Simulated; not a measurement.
# H2Tl4In2, a composed functional: a self-consistent calculation at fixed positions

Program: an electronic-structure code (development build), plane waves with its own PAW datasets. The cell is a known structure type with other elements put in, then strained and with its atoms displaced. It was generated, and needn't be a real material.

## Input

Lengths are in Å, energies in eV and positions fractional. Keys for the starting density, mixing and convergence are left out.

```yaml
crystal:
  lattice:
    - [6.758841, -0.081819, 0.112664]
    - [-0.070931, 5.716818, -0.12382]
    - [0.07004, -0.088792, 4.000169]
  atoms:
    - { symbol: H, position: [0.518118, 0.218081, 0.005097] }
    - { symbol: H, position: [0.022714, 0.786545, 0.505276] }
    - { symbol: Tl, position: [0.635485, 0.01845, 0.003361] }
    - { symbol: Tl, position: [0.13444, 0.974289, 0.504624] }
    - { symbol: Tl, position: [0.361143, 0.476514, 0.004025] }
    - { symbol: Tl, position: [0.859967, 0.516069, 0.500357] }
    - { symbol: In, position: [0.004527, 0.25998, 0.999308] }
    - { symbol: In, position: [0.498187, 0.736004, 0.503193] }
kpoints:
  mp_grid: { grid: [3, 3, 5], shift: [0.0, 0.0, 0.5] }
magnetization:
  spin_polarized: false
scf:
  occupations: { method: fermi_dirac }
  lower_state_search: "off"
hamiltonian:
  pseudopotentials: { kind: paw }
  xc: { exchange: { pbe: 0.81, b88: 0.19 }, correlation: lda }
basis:
  ecutwfc: 420
```

## Result

- Free energy: -57527.9821 eV per cell, -7190.9978 eV per atom (its zero depends on the PAW datasets)
- Energy extrapolated to zero smearing: -57527.9392 eV per cell
- Valence electrons: 80
- k-points at the start of the run: 23
- Spin: not polarised

Electrons near each atom are the smooth valence density's integral over a sphere (radii in Å: H 0.66, Tl 1.40, In 1.40). The spheres may overlap, only waves up to 11 Å⁻¹ are summed, and the values aren't ionic charges.

| Atom | Electrons |
|---|---|
| H 1 | 0.95 |
| H 2 | 1.07 |
| Tl 3 | 11.83 |
| Tl 4 | 11.92 |
| Tl 5 | 11.61 |
| Tl 6 | 11.56 |
| In 7 | 11.86 |
| In 8 | 11.86 |

Long-wave Fourier components of the smooth valence density, as its integral over the cell times exp(-iG·r), in electrons:

| h k l | d, Å | Re | Im |
|---|---|---|---|
| 1 0 0 | 6.754 | -0.02 | -0.38 |
| 0 1 0 | 5.712 | -1.31 | -0.05 |
| 1 -1 0 | 4.412 | 0.14 | 14.9 |
| 1 1 0 | 4.312 | 0.43 | -14.6 |
| 0 0 1 | 3.996 | 0.01 | 0.09 |
| 1 0 1 | 3.490 | -5.04 | 0.09 |
| 1 0 -1 | 3.390 | -5.14 | -0.53 |
| 2 0 0 | 3.377 | 13.3 | -0.73 |
| 0 1 -1 | 3.343 | 0.56 | -22.2 |
| 0 1 1 | 3.209 | 0.03 | -21.1 |
| 1 -1 1 | 3.047 | -0.69 | 21.4 |
| 1 1 -1 | 2.947 | -3.03 | 20.3 |
| 2 -1 0 | 2.937 | -0.14 | -26.5 |
| 1 1 1 | 2.914 | -1.84 | 20.4 |

This state isn't known to be the ground state.
